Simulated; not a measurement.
# As6CsSn, a composed functional: a self-consistent calculation at fixed positions

Program: an electronic-structure code (development build), plane waves with its own PAW datasets. The cell is a known structure type with other elements put in, then strained and with its atoms displaced. It was generated, and needn't be a real material.

## Input

Lengths are in Å, energies in eV and positions fractional. Keys for the starting density, mixing and convergence are left out.

```yaml
crystal:
  lattice:
    - [6.482608, -0.011423, -0.127746]
    - [-3.251196, 5.754268, 0.016543]
    - [-0.108146, -3.881455, 5.795971]
  atoms:
    - { symbol: As, position: [0.440402, 0.277372, 0.239351] }
    - { symbol: As, position: [0.023613, 0.460112, 0.204889] }
    - { symbol: As, position: [0.76914, 0.807592, 0.229359] }
    - { symbol: As, position: [0.527593, 0.792419, 0.781169] }
    - { symbol: As, position: [0.973323, 0.567712, 0.73295] }
    - { symbol: As, position: [0.181866, 0.129096, 0.756713] }
    - { symbol: Cs, position: [0.492033, 0.005114, 0.510784] }
    - { symbol: Sn, position: [0.900538, 0.924265, 0.966529] }
kpoints:
  mp_grid: { grid: [2, 2, 2], shift: [0, 0, 0] }
magnetization:
  spin_polarized: false
scf:
  occupations: { method: cold, width: 0.01 }
hamiltonian:
  pseudopotentials: { kind: paw }
  xc: { preset: r2scan0, exx: 0.104 }
basis:
  ecutwfc: 500
```

## Result

The hybrid ran on the mesh above. Its free energy and density were then corrected to a 4×4×3 mesh, by adding the change that an r2SCAN run showed between the two meshes.

- Free energy: -40899.4341 eV per cell, -5112.4293 eV per atom (its zero depends on the PAW datasets)
- Valence electrons: 113
- k-points at the start of the run: 8
- Spin: not polarised

Electrons near each atom are the smooth valence density's integral over a sphere (radii in Å: As 1.40, Cs 1.40, Sn 1.40). The spheres may overlap, only waves up to 11 Å⁻¹ are summed, and the values aren't ionic charges.

| Atom | Electrons |
|---|---|
| As 1 | 13.57 |
| As 2 | 13.66 |
| As 3 | 13.94 |
| As 4 | 14.08 |
| As 5 | 13.85 |
| As 6 | 13.75 |
| Cs 7 | 6.83 |
| Sn 8 | 12.84 |

Long-wave Fourier components of the smooth valence density, as its integral over the cell times exp(-iG·r), in electrons:

| h k l | d, Å | Re | Im |
|---|---|---|---|
| 0 0 1 | 5.760 | 13.0 | 3.21 |
| 0 1 -1 | 5.482 | 16.2 | -6.21 |
| 1 -1 0 | 5.416 | 12.9 | -0.23 |
| 1 0 0 | 5.291 | 10.8 | 5.21 |
| 1 0 -1 | 4.815 | 1.69 | 1.98 |
| 0 1 0 | 4.749 | 5.90 | 9.34 |
| 1 -1 1 | 4.675 | 11.5 | 0.76 |
| 0 1 -2 | 3.482 | 22.1 | -11.2 |
| 1 -1 -1 | 3.477 | 16.7 | 9.73 |
| 1 0 1 | 3.360 | 20.3 | 9.98 |
| 1 -2 1 | 3.304 | -7.77 | -0.66 |
| 1 1 -1 | 3.292 | -25.9 | 2.69 |
| 2 -1 0 | 3.239 | -16.4 | 0.54 |
| 1 0 -2 | 3.004 | -1.56 | 12.1 |

This state isn't known to be the ground state.
